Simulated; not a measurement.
# In2Te4Ag2, a composed functional: a self-consistent calculation at fixed positions

Program: an electronic-structure code (development build), plane waves with its own PAW datasets. The cell is a crystal's, with a point defect. It was generated, and needn't be a real material.

## Input

Lengths are in Å, energies in eV and positions fractional. Keys for the starting density, mixing and convergence are left out.

```yaml
crystal:
  lattice:
    - [-0.075026, 6.452066, 0.078767]
    - [6.666605, -0.075026, 0.067041]
    - [3.230311, 3.111589, -6.190661]
  atoms:
    - { symbol: In, position: [0.503619, 0.485199, 0.99779] }
    - { symbol: In, position: [0.241882, 0.765532, 0.502208] }
    - { symbol: Te, position: [0.379765, 0.392535, 0.745735] }
    - { symbol: Te, position: [0.612341, 0.130877, 0.251679] }
    - { symbol: Ag, position: [0.868604, 0.86025, 0.74774] }
    - { symbol: Te, position: [0.12801, 0.623795, 0.263702] }
    - { symbol: Te, position: [0.001645, 0.981678, 0.009151] }
    - { symbol: Ag, position: [0.756007, 0.25113, 0.509011] }
kpoints:
  mp_grid: { grid: [2, 2, 2], shift: [0, 0, 0] }
magnetization:
  spin_polarized: false
scf:
  occupations: { method: gaussian, width: 0.0526 }
hamiltonian:
  pseudopotentials: { kind: paw }
  xc:
    exchange: pbe
    correlation: pbe
    exx: { coeff: 0.352, omega: 0.253 }
basis:
  ecutwfc: 420
```

## Result

The hybrid ran on the mesh above. Its free energy and density were then corrected to a 3×3×3 mesh, by adding the change that a PBE run showed between the two meshes.

- Free energy: -54340.1309 eV per cell, -6792.5164 eV per atom (its zero depends on the PAW datasets)
- Valence electrons: 128
- k-points at the start of the run: 8
- Spin: not polarised

Electrons near each atom are the smooth valence density's integral over a sphere (radii in Å: In 1.40, Te 1.40, Ag 1.40). The spheres may overlap, only waves up to 11 Å⁻¹ are summed, and the values aren't ionic charges.

| Atom | Electrons |
|---|---|
| In 1 | 11.52 |
| In 2 | 11.51 |
| Te 3 | 14.18 |
| Te 4 | 14.18 |
| Ag 5 | 18.08 |
| Te 6 | 14.19 |
| Te 7 | 14.03 |
| Ag 8 | 18.00 |

Long-wave Fourier components of the smooth valence density, as its integral over the cell times exp(-iG·r), in electrons:

| h k l | d, Å | Re | Im |
|---|---|---|---|
| 0 0 1 | 6.261 | -5.26 | 3.87 |
| 0 1 0 | 5.935 | 3.26 | -1.31 |
| 0 1 1 | 5.832 | -1.69 | 5.49 |
| 1 0 0 | 5.792 | 4.48 | 8.22 |
| 1 0 1 | 5.676 | -4.06 | -3.32 |
| 1 -1 0 | 4.689 | 0.04 | -4.78 |
| 1 1 1 | 4.582 | -6.60 | 1.83 |
| 1 -1 -1 | 3.759 | 44.7 | -47.7 |
| 1 1 0 | 3.755 | 42.5 | 48.2 |
| 1 -1 1 | 3.747 | 42.5 | 44.8 |
| 1 1 2 | 3.642 | 41.8 | -48.8 |
| 0 1 -1 | 3.571 | 5.83 | 5.29 |
| 1 0 -1 | 3.545 | 4.93 | -6.55 |
| 0 1 2 | 3.505 | -0.01 | -11.2 |

This state isn't known to be the ground state.
